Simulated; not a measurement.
# Ti2Pr2Ge2, PBE: a self-consistent calculation at fixed positions

Program: an electronic-structure code (development build), plane waves with its own PAW datasets. The cell is strained, with displaced atoms. It was generated, and needn't be a real material.

## Input

Lengths are in Å, energies in eV and positions fractional. Keys for the starting density, mixing and convergence are left out.

```yaml
crystal:
  lattice:
    - [4.194722, 0.016137, 0.003084]
    - [0.016137, 4.209464, -0.015515]
    - [0.005898, -0.029667, 8.076047]
  atoms:
    - { symbol: Ti, position: [0.746297, 0.250566, 0.006013] }
    - { symbol: Ti, position: [0.255474, 0.749129, 0.98369] }
    - { symbol: Pr, position: [0.24962, 0.264585, 0.655622] }
    - { symbol: Pr, position: [0.757096, 0.720082, 0.349661] }
    - { symbol: Ge, position: [0.248221, 0.260744, 0.22069] }
    - { symbol: Ge, position: [0.745079, 0.756869, 0.780148] }
kpoints:
  mp_grid: { grid: [4, 4, 3], shift: [0.0, 0.0, 0.0] }
magnetization:
  spin_polarized: false
scf:
  occupations: { method: fermi_dirac }
  lower_state_search: "off"
hamiltonian:
  pseudopotentials: { kind: paw }
  xc: pbe
basis:
  ecutwfc: 420
```

## Result

- Free energy: -27460.7938 eV per cell, -4576.7990 eV per atom (its zero depends on the PAW datasets)
- Energy extrapolated to zero smearing: -27460.2889 eV per cell
- Valence electrons: 78
- k-points at the start of the run: 26
- Spin: not polarised

Electrons near each atom are the smooth valence density's integral over a sphere (radii in Å: Ti 1.40, Pr 1.40, Ge 1.40). The spheres may overlap, only waves up to 11 Å⁻¹ are summed, and the values aren't ionic charges.

| Atom | Electrons |
|---|---|
| Ti 1 | 10.79 |
| Ti 2 | 10.80 |
| Pr 3 | 10.42 |
| Pr 4 | 10.39 |
| Ge 5 | 13.06 |
| Ge 6 | 13.11 |

Long-wave Fourier components of the smooth valence density, as its integral over the cell times exp(-iG·r), in electrons:

| h k l | d, Å | Re | Im |
|---|---|---|---|
| 0 0 1 | 8.076 | 14.0 | 0.92 |
| 0 1 0 | 4.209 | -2.66 | -0.10 |
| 1 0 0 | 4.195 | -0.37 | -0.02 |
| 0 0 2 | 4.038 | -8.93 | 1.44 |
| 0 1 -1 | 3.744 | 11.8 | -1.87 |
| 1 0 1 | 3.725 | -8.96 | -0.83 |
| 0 1 1 | 3.721 | -9.69 | 1.62 |
| 1 0 -1 | 3.720 | 7.49 | 0.63 |
| 1 1 0 | 2.983 | -15.9 | 0.30 |
| 1 -1 0 | 2.960 | 15.6 | 0.83 |
| 0 1 -2 | 2.925 | 19.5 | 0.38 |
| 1 0 2 | 2.911 | -15.2 | 0.53 |
| 1 0 -2 | 2.907 | 14.5 | 0.48 |
| 0 1 2 | 2.903 | -18.0 | 0.13 |

This state isn't known to be the ground state.
